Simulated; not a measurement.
# Cu2Na2Te2, a composed functional: a self-consistent calculation at fixed positions

Program: an electronic-structure code (development build), plane waves with its own PAW datasets. The cell is a slab in vacuum. It was generated, and needn't be a real material.

## Input

Lengths are in Å, energies in eV and positions fractional. Keys for the starting density, mixing and convergence are left out.

```yaml
crystal:
  lattice:
    - [4.350418, 0.0, 0.0]
    - [-0.082337, -4.305004, 0.0]
    - [0.0, 0.0, 15.855931]
  atoms:
    - { symbol: Cu, position: [0.238466, 0.726952, 0.317631] }
    - { symbol: Cu, position: [0.785379, 0.278637, 0.321542] }
    - { symbol: Na, position: [0.243674, 0.225834, 0.168882] }
    - { symbol: Na, position: [0.745966, 0.762864, 0.025168] }
    - { symbol: Te, position: [0.281763, 0.216335, 0.420329] }
    - { symbol: Te, position: [0.761876, 0.732195, 0.202526] }
kpoints:
  mp_grid: { grid: [4, 4, 1], shift: [0.5, 0.0, 0.0] }
magnetization:
  spin_polarized: false
scf:
  occupations: { method: fermi_dirac }
  lower_state_search: "off"
hamiltonian:
  pseudopotentials: { kind: paw }
  xc: { exchange: rpbe, correlation: lda }
basis:
  ecutwfc: 420
```

## Result

- Free energy: -30424.0769 eV per cell, -5070.6795 eV per atom (its zero depends on the PAW datasets)
- Energy extrapolated to zero smearing: -30424.0234 eV per cell
- Valence electrons: 88
- k-points at the start of the run: 8
- Spin: not polarised

Electrons near each atom are the smooth valence density's integral over a sphere (radii in Å: Cu 1.40, Na 1.40, Te 1.40). The spheres may overlap, only waves up to 11 Å⁻¹ are summed, and the values aren't ionic charges.

| Atom | Electrons |
|---|---|
| Cu 1 | 18.35 |
| Cu 2 | 18.36 |
| Na 3 | 8.29 |
| Na 4 | 8.23 |
| Te 5 | 14.12 |
| Te 6 | 14.24 |

Long-wave Fourier components of the smooth valence density, as its integral over the cell times exp(-iG·r), in electrons:

| h k l | d, Å | Re | Im |
|---|---|---|---|
| 0 0 1 | 15.856 | -12.1 | -65.6 |
| 0 0 2 | 7.928 | -24.0 | 22.1 |
| 0 0 3 | 5.285 | 21.1 | 0.68 |
| 1 0 0 | 4.350 | 3.50 | -0.07 |
| 0 1 0 | 4.305 | -2.45 | 0.39 |
| 1 0 1 | 4.195 | 0.27 | 12.9 |
| 1 0 -1 | 4.195 | 0.19 | 21.5 |
| 0 1 1 | 4.155 | 1.60 | 21.5 |
| 0 1 -1 | 4.155 | 0.00 | 13.9 |
| 0 0 4 | 3.964 | -3.83 | -8.28 |
| 1 0 2 | 3.813 | 6.43 | -2.69 |
| 1 0 -2 | 3.813 | -16.8 | -4.84 |
| 0 1 2 | 3.783 | 17.8 | -7.58 |
| 0 1 -2 | 3.783 | -6.66 | -2.86 |

This state isn't known to be the ground state.
